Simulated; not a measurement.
# S4Tl2Co4, a composed functional: a self-consistent calculation at fixed positions

Program: an electronic-structure code (development build), plane waves with its own PAW datasets. The cell is strained, with displaced atoms. It was generated, and needn't be a real material.

## Input

Lengths are in Å, energies in eV and positions fractional. Keys for the starting density, mixing and convergence are left out.

```yaml
crystal:
  lattice:
    - [0.007775, 7.359743, 0.026927]
    - [3.688314, 0.003887, -0.018232]
    - [1.877672, 1.818566, -6.284152]
  atoms:
    - { symbol: S, position: [0.179437, 0.353983, 0.307622] }
    - { symbol: S, position: [0.677688, 0.364449, 0.300785] }
    - { symbol: S, position: [0.32799, 0.645153, 0.694446] }
    - { symbol: S, position: [0.821803, 0.652704, 0.696151] }
    - { symbol: Tl, position: [0.996222, 0.001109, 0.999541] }
    - { symbol: Tl, position: [0.498978, 0.009741, 0.008443] }
    - { symbol: Co, position: [0.378755, 0.243462, 0.498891] }
    - { symbol: Co, position: [0.867574, 0.256275, 0.496056] }
    - { symbol: Co, position: [0.123644, 0.740334, 0.507472] }
    - { symbol: Co, position: [0.628032, 0.766322, 0.497077] }
kpoints:
  mp_grid: { grid: [3, 5, 3], shift: [0.0, 0.5, 0.5] }
magnetization:
  spin_polarized: false
scf:
  occupations: { method: gaussian, width: 0.0653 }
  lower_state_search: "off"
hamiltonian:
  pseudopotentials: { kind: paw }
  xc: { exchange: r2scan, correlation: pbesol }
basis:
  ecutwfc: 500
```

## Result

- Free energy: -47125.8660 eV per cell, -4712.5866 eV per atom (its zero depends on the PAW datasets)
- Energy extrapolated to zero smearing: -47125.8472 eV per cell
- Valence electrons: 118
- k-points at the start of the run: 23
- Spin: not polarised

Electrons near each atom are the smooth valence density's integral over a sphere (radii in Å: S 1.32, Tl 1.40, Co 1.39). The spheres may overlap, only waves up to 11 Å⁻¹ are summed, and the values aren't ionic charges.

| Atom | Electrons |
|---|---|
| S 1 | 5.66 |
| S 2 | 5.74 |
| S 3 | 5.69 |
| S 4 | 5.68 |
| Tl 5 | 11.16 |
| Tl 6 | 11.17 |
| Co 7 | 17.28 |
| Co 8 | 17.25 |
| Co 9 | 17.22 |
| Co 10 | 17.30 |

Long-wave Fourier components of the smooth valence density, as the integral over the cell of the density times exp(-iG·r), in electrons:

| h k l | d, Å | Re | Im |
|---|---|---|---|
| 1 0 0 | 7.077 | -0.72 | 1.36 |
| 0 0 1 | 6.281 | -47.6 | -0.60 |
| 1 0 1 | 5.508 | 1.36 | 0.35 |
| 1 0 -1 | 4.164 | -0.34 | -1.61 |
| 0 1 1 | 3.548 | 7.53 | -0.74 |
| 2 0 0 | 3.538 | 7.14 | 0.59 |
| 0 1 0 | 3.529 | 8.53 | -0.42 |
| 2 0 1 | 3.524 | 10.6 | 0.32 |
| 1 1 1 | 3.274 | 1.02 | -0.35 |
| 1 -1 0 | 3.261 | -2.22 | -0.43 |
| 1 0 2 | 3.217 | -1.65 | 0.92 |
| 0 0 2 | 3.141 | 57.3 | -0.67 |
| 1 -1 -1 | 3.079 | 1.97 | -0.25 |
| 1 1 0 | 3.064 | -1.81 | 2.06 |

This state isn't known to be the ground state. Spin polarisation was switched off, and a magnetic state may lie much lower.
